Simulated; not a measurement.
# Ga4Sr4Sn4, PBE: a self-consistent calculation at fixed positions

Program: an electronic-structure code (development build), plane waves with its own PAW datasets. The cell is strained, with displaced atoms. It was generated, and needn't be a real material.

## Input

Lengths are in Å, energies in eV and positions fractional. Keys for the starting density, mixing and convergence are left out.

```yaml
crystal:
  lattice:
    - [4.597024, 0.087685, 0.083652]
    - [-2.222574, 3.93148, -0.054164]
    - [0.342988, -0.058415, 18.052017]
  atoms:
    - { symbol: Ga, position: [0.311111, 0.640143, 0.166487] }
    - { symbol: Ga, position: [0.620974, 0.311111, 0.649219] }
    - { symbol: Ga, position: [0.33046, 0.646912, 0.331606] }
    - { symbol: Ga, position: [0.664454, 0.307328, 0.838016] }
    - { symbol: Sr, position: [0.99547, 0.936082, 0.009633] }
    - { symbol: Sr, position: [0.987558, 0.950102, 0.517782] }
    - { symbol: Sn, position: [0.326803, 0.688163, 0.622301] }
    - { symbol: Sn, position: [0.697251, 0.312988, 0.114614] }
    - { symbol: Sn, position: [0.429458, 0.700778, 0.882345] }
    - { symbol: Sn, position: [0.679111, 0.401952, 0.380262] }
    - { symbol: Sr, position: [0.999612, 0.045155, 0.253665] }
    - { symbol: Sr, position: [0.960382, 0.923791, 0.73774] }
kpoints:
  mp_grid: { grid: [5, 5, 1], shift: [0.5, 0.0, 0.5] }
magnetization:
  spin_polarized: false
scf:
  occupations: { method: fermi_dirac }
  lower_state_search: "off"
hamiltonian:
  pseudopotentials: { kind: paw }
  xc: pbe
basis:
  ecutwfc: 420
```

## Result

- Free energy: -53409.9792 eV per cell, -4450.8316 eV per atom (its zero depends on the PAW datasets)
- Energy extrapolated to zero smearing: -53409.9243 eV per cell
- Valence electrons: 148
- k-points at the start of the run: 13
- Spin: not polarised

Electrons near each atom are the smooth valence density's integral over a sphere (radii in Å: Ga 1.40, Sr 1.40, Sn 1.40). The spheres may overlap, only waves up to 11 Å⁻¹ are summed, and the values aren't ionic charges.

| Atom | Electrons |
|---|---|
| Ga 1 | 11.99 |
| Ga 2 | 12.11 |
| Ga 3 | 12.07 |
| Ga 4 | 12.02 |
| Sr 5 | 8.04 |
| Sr 6 | 8.05 |
| Sn 7 | 12.49 |
| Sn 8 | 12.35 |
| Sn 9 | 12.39 |
| Sn 10 | 12.34 |
| Sr 11 | 8.18 |
| Sr 12 | 8.16 |

Long-wave Fourier components of the smooth valence density, as its integral over the cell times exp(-iG·r), in electrons:

| h k l | d, Å | Re | Im |
|---|---|---|---|
| 0 0 1 | 18.042 | -1.08 | -0.20 |
| 0 0 2 | 9.021 | -17.9 | -4.87 |
| 0 0 3 | 6.014 | 3.82 | 5.72 |
| 0 0 4 | 4.511 | -42.3 | -5.95 |
| 1 0 0 | 4.044 | -19.1 | 5.01 |
| 0 1 0 | 3.973 | -16.8 | 6.13 |
| 1 0 1 | 3.970 | -10.6 | -3.50 |
| 1 0 -1 | 3.921 | 8.60 | 10.3 |
| 1 -1 0 | 3.912 | -13.3 | -1.36 |
| 0 1 -1 | 3.886 | 0.27 | -9.59 |
| 0 1 1 | 3.874 | 5.60 | 6.59 |
| 1 -1 1 | 3.851 | 7.67 | 5.06 |
| 1 -1 -1 | 3.795 | -13.8 | 4.18 |
| 1 0 2 | 3.731 | 1.78 | -2.77 |

This state isn't known to be the ground state.
